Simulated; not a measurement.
# IrFe, r2SCAN with spin-orbit coupling: a self-consistent calculation at fixed positions

Program: an electronic-structure code (development build), plane waves with its own PAW datasets. The cell is a known structure type with other elements put in, then strained and with its atoms displaced. It was generated, and needn't be a real material.

## Input

Lengths are in Å, energies in eV and positions fractional. Keys for the starting density, mixing and convergence are left out.

```yaml
crystal:
  lattice:
    - [3.07656, 0.000197, 0.000398]
    - [0.000197, 3.073518, -0.000405]
    - [0.000398, -0.000405, 3.074337]
  atoms:
    - { symbol: Ir, position: [0.497205, 0.526121, 0.502609] }
    - { symbol: Fe, position: [0.97907, 0.984554, 0.977926] }
kpoints:
  mp_grid: { grid: [6, 6, 6], shift: [0.5, 0.0, 0.0] }
magnetization:
  noncollinear: true
  spin_orbit: true
scf:
  occupations: { method: fermi_dirac }
hamiltonian:
  pseudopotentials: { kind: paw_fr }
  xc: r2scan
basis:
  ecutwfc: 500
```

## Result

- Free energy: -16406.7048 eV per cell, -8203.3524 eV per atom (its zero depends on the PAW datasets)
- Energy extrapolated to zero smearing: -16406.6043 eV per cell
- Valence electrons: 33
- k-points at the start of the run: 108
- Spin: spinor wavefunctions, with every site's spin moment under 0.01 μB

Electrons near each atom are the smooth valence density's integral over a sphere (radii in Å: Ir 1.40, Fe 1.40). The spheres may overlap, only waves up to 11 Å⁻¹ are summed, and the values aren't ionic charges.

| Atom | Electrons |
|---|---|
| Ir 1 | 15.86 |
| Fe 2 | 15.72 |

Long-wave Fourier components of the smooth valence density, as its integral over the cell times exp(-iG·r), in electrons:

| h k l | d, Å | Re | Im |
|---|---|---|---|
| 1 0 0 | 3.077 | 1.35 | 1.36 |
| 0 0 1 | 3.074 | 1.34 | 1.79 |
| 0 1 0 | 3.074 | 1.53 | 2.82 |
| 1 0 1 | 2.175 | 15.2 | 2.43 |
| 1 1 0 | 2.175 | 15.3 | 1.10 |
| 1 0 -1 | 2.174 | 15.6 | 0.16 |
| 1 -1 0 | 2.174 | 15.4 | 1.49 |
| 0 1 -1 | 2.174 | 15.5 | -1.33 |
| 0 1 1 | 2.173 | 15.2 | 0.95 |
| 1 -1 1 | 1.776 | 2.88 | 0.54 |
| 1 1 -1 | 1.775 | 2.93 | 1.24 |
| 1 1 1 | 1.775 | 2.49 | 3.37 |
| 1 -1 -1 | 1.775 | 2.98 | -1.64 |
| 2 0 0 | 1.538 | 9.08 | 1.72 |

A later search on this cell and these settings reached a lower state, so the state above isn't the ground state.
